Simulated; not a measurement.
# CoPd, a composed functional: a self-consistent calculation at fixed positions

Program: an electronic-structure code (development build), plane waves with its own PAW datasets. The cell is a known structure type with other elements put in, at an estimated volume. It was generated, and needn't be a real material.

## Input

Lengths are in Å, energies in eV and positions fractional. Keys for the starting density, mixing and convergence are left out.

```yaml
crystal:
  lattice:
    - [2.875093, 0.0, 0.0]
    - [0.0, 2.875093, 0.0]
    - [0.0, 0.0, 2.875093]
  atoms:
    - { symbol: Co, position: [0.0, 0.0, 0.0] }
    - { symbol: Pd, position: [0.5, 0.5, 0.5] }
kpoints:
  mp_grid: { grid: [6, 6, 6], shift: [0.5, 0.5, 0.5] }
magnetization:
  spin_polarized: false
scf:
  occupations: { method: fermi_dirac, width: 0.1221 }
  lower_state_search: "off"
hamiltonian:
  pseudopotentials: { kind: paw }
  xc: { exchange: { b88: 0.85, slater: 0.15 }, correlation: lyp }
basis:
  ecutwfc: 420
```

## Result

- Free energy: -12076.2614 eV per cell, -6038.1307 eV per atom (its zero depends on the PAW datasets)
- Energy extrapolated to zero smearing: -12076.1708 eV per cell
- Valence electrons: 35
- k-points at the start of the run: 10
- Spin: not polarised

Electrons near each atom are the smooth valence density's integral over a sphere (radii in Å: Co 1.39, Pd 1.40). The spheres may overlap, only waves up to 11 Å⁻¹ are summed, and the values aren't ionic charges.

| Atom | Electrons |
|---|---|
| Co 1 | 16.99 |
| Pd 2 | 17.67 |

Long-wave Fourier components of the smooth valence density, as the integral over the cell of the density times exp(-iG·r), in electrons:

| h k l | d, Å | Re | Im |
|---|---|---|---|
| 0 0 1 | 2.875 | 1.10 | 0.00 |
| 0 1 0 | 2.875 | 1.10 | 0.00 |
| 1 0 0 | 2.875 | 1.10 | 0.00 |
| 0 1 1 | 2.033 | 17.3 | 0.00 |
| 0 1 -1 | 2.033 | 17.3 | 0.00 |
| 1 0 1 | 2.033 | 17.3 | 0.00 |
| 1 0 -1 | 2.033 | 17.3 | 0.00 |
| 1 1 0 | 2.033 | 17.3 | 0.00 |
| 1 -1 0 | 2.033 | 17.3 | 0.00 |
| 1 1 1 | 1.660 | 2.70 | 0.00 |
| 1 1 -1 | 1.660 | 2.70 | 0.00 |
| 1 -1 1 | 1.660 | 2.70 | 0.00 |
| 1 -1 -1 | 1.660 | 2.70 | 0.00 |
| 0 0 2 | 1.438 | 10.5 | 0.00 |

This state isn't known to be the ground state. Spin polarisation was switched off, and a magnetic state may lie much lower.
